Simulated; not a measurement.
# W4Mg4, LDA: a self-consistent calculation at fixed positions

Program: an electronic-structure code (development build), plane waves with its own PAW datasets. The cell is strained, with displaced atoms. It was generated, and needn't be a real material.

## Input

Lengths are in Å, energies in eV and positions fractional. Keys for the starting density, mixing and convergence are left out.

```yaml
crystal:
  lattice:
    - [4.745692, 0.065711, -4.950474]
    - [0.146389, 5.770572, 0.062812]
    - [4.757807, 0.176374, 4.907255]
  atoms:
    - { symbol: W, position: [0.379393, 0.175439, 0.633465] }
    - { symbol: W, position: [0.869009, 0.166697, 0.12844] }
    - { symbol: W, position: [0.136917, 0.780968, 0.881164] }
    - { symbol: W, position: [0.627672, 0.793558, 0.3708] }
    - { symbol: Mg, position: [0.111714, 0.683599, 0.379516] }
    - { symbol: Mg, position: [0.640216, 0.693907, 0.876482] }
    - { symbol: Mg, position: [0.369607, 0.321127, 0.124427] }
    - { symbol: Mg, position: [0.87306, 0.305566, 0.619636] }
kpoints:
  mp_grid: { grid: [3, 3, 3], shift: [0.0, 0.0, 0.5] }
magnetization:
  spin_polarized: false
scf:
  occupations: { method: gaussian, width: 0.118 }
  lower_state_search: "off"
hamiltonian:
  pseudopotentials: { kind: paw }
  xc: lda
basis:
  ecutwfc: 420
```

## Result

- Free energy: -48101.0698 eV per cell, -6012.6337 eV per atom (its zero depends on the PAW datasets)
- Energy extrapolated to zero smearing: -48101.0333 eV per cell
- Valence electrons: 96
- k-points at the start of the run: 14
- Spin: not polarised

Electrons near each atom are the smooth valence density's integral over a sphere (radii in Å: W 1.40, Mg 1.40). The spheres may overlap, only waves up to 11 Å⁻¹ are summed, and the values aren't ionic charges.

| Atom | Electrons |
|---|---|
| W 1 | 11.74 |
| W 2 | 11.75 |
| W 3 | 11.74 |
| W 4 | 11.76 |
| Mg 5 | 8.64 |
| Mg 6 | 8.63 |
| Mg 7 | 8.63 |
| Mg 8 | 8.63 |

Long-wave Fourier components of the smooth valence density, as its integral over the cell times exp(-iG·r), in electrons:

| h k l | d, Å | Re | Im |
|---|---|---|---|
| 1 0 0 | 6.852 | 0.21 | 1.09 |
| 0 0 1 | 6.824 | 0.53 | -0.38 |
| 0 1 0 | 5.764 | 3.08 | 2.28 |
| 1 0 -1 | 4.928 | -1.97 | -0.09 |
| 1 0 1 | 4.747 | 8.72 | -2.09 |
| 0 1 1 | 4.521 | 0.45 | 0.95 |
| 1 1 0 | 4.458 | -1.04 | 2.43 |
| 1 -1 0 | 4.365 | -0.54 | 0.79 |
| 0 1 -1 | 4.295 | -0.58 | 1.01 |
| 1 -1 -1 | 3.788 | -5.24 | 4.88 |
| 1 1 1 | 3.759 | 24.1 | 1.33 |
| 1 1 -1 | 3.705 | 3.95 | 4.30 |
| 1 -1 1 | 3.576 | 24.3 | -1.80 |
| 2 0 0 | 3.426 | -2.61 | 0.28 |

This state isn't known to be the ground state.
